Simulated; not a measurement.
# Cu2Y2B2, r2SCAN: a self-consistent calculation at fixed positions

Program: an electronic-structure code (development build), plane waves with its own PAW datasets. The cell is a known structure type with other elements put in, then strained and with its atoms displaced. It was generated, and needn't be a real material.

## Input

Lengths are in Å, energies in eV and positions fractional. Keys for the starting density, mixing and convergence are left out.

```yaml
crystal:
  lattice:
    - [3.963346, -0.117584, 0.060906]
    - [-2.083504, 3.433725, -0.040382]
    - [0.109387, -0.02059, 6.992101]
  atoms:
    - { symbol: Cu, position: [0.347069, 0.695382, 0.234116] }
    - { symbol: Cu, position: [0.634867, 0.321061, 0.758356] }
    - { symbol: "Y", position: [0.0162, 0.023423, 0.005595] }
    - { symbol: "Y", position: [0.982522, 0.982517, 0.495979] }
    - { symbol: B, position: [0.347504, 0.682889, 0.752925] }
    - { symbol: B, position: [0.664145, 0.313552, 0.262771] }
kpoints:
  mp_grid: { grid: [5, 5, 3], shift: [0.0, 0.5, 0.0] }
magnetization:
  spin_polarized: false
scf:
  occupations: { method: fermi_dirac }
  lower_state_search: "off"
hamiltonian:
  pseudopotentials: { kind: paw }
  xc: r2scan
basis:
  ecutwfc: 500
```

## Result

- Free energy: -21295.7891 eV per cell, -3549.2982 eV per atom (its zero depends on the PAW datasets)
- Energy extrapolated to zero smearing: -21295.7168 eV per cell
- Valence electrons: 66
- k-points at the start of the run: 38
- Spin: not polarised

Electrons near each atom are the smooth valence density's integral over a sphere (radii in Å: Cu 1.40, Y 1.40, B 1.15). The spheres may overlap, only waves up to 11 Å⁻¹ are summed, and the values aren't ionic charges.

| Atom | Electrons |
|---|---|
| Cu 1 | 18.88 |
| Cu 2 | 18.80 |
| Y 3 | 8.92 |
| Y 4 | 8.84 |
| B 5 | 2.57 |
| B 6 | 2.62 |

Long-wave Fourier components of the smooth valence density, as its integral over the cell times exp(-iG·r), in electrons:

| h k l | d, Å | Re | Im |
|---|---|---|---|
| 0 0 1 | 6.989 | 2.57 | -0.50 |
| 1 -1 0 | 3.505 | -4.65 | -1.28 |
| 0 0 2 | 3.495 | -21.8 | -1.22 |
| 0 1 0 | 3.370 | -1.27 | 0.36 |
| 1 0 0 | 3.327 | -8.95 | -0.95 |
| 1 -1 1 | 3.171 | 22.2 | 3.47 |
| 1 -1 -1 | 3.096 | -24.3 | -1.70 |
| 0 1 -1 | 3.041 | -25.1 | 1.23 |
| 1 0 1 | 3.032 | -21.8 | -3.62 |
| 0 1 1 | 3.030 | 23.5 | -2.29 |
| 1 0 -1 | 2.977 | 19.1 | -0.11 |
| 1 -1 2 | 2.512 | 25.6 | 2.48 |
| 1 -1 -2 | 2.439 | 17.9 | 0.87 |
| 1 0 2 | 2.438 | 21.5 | 1.17 |

This state isn't known to be the ground state.
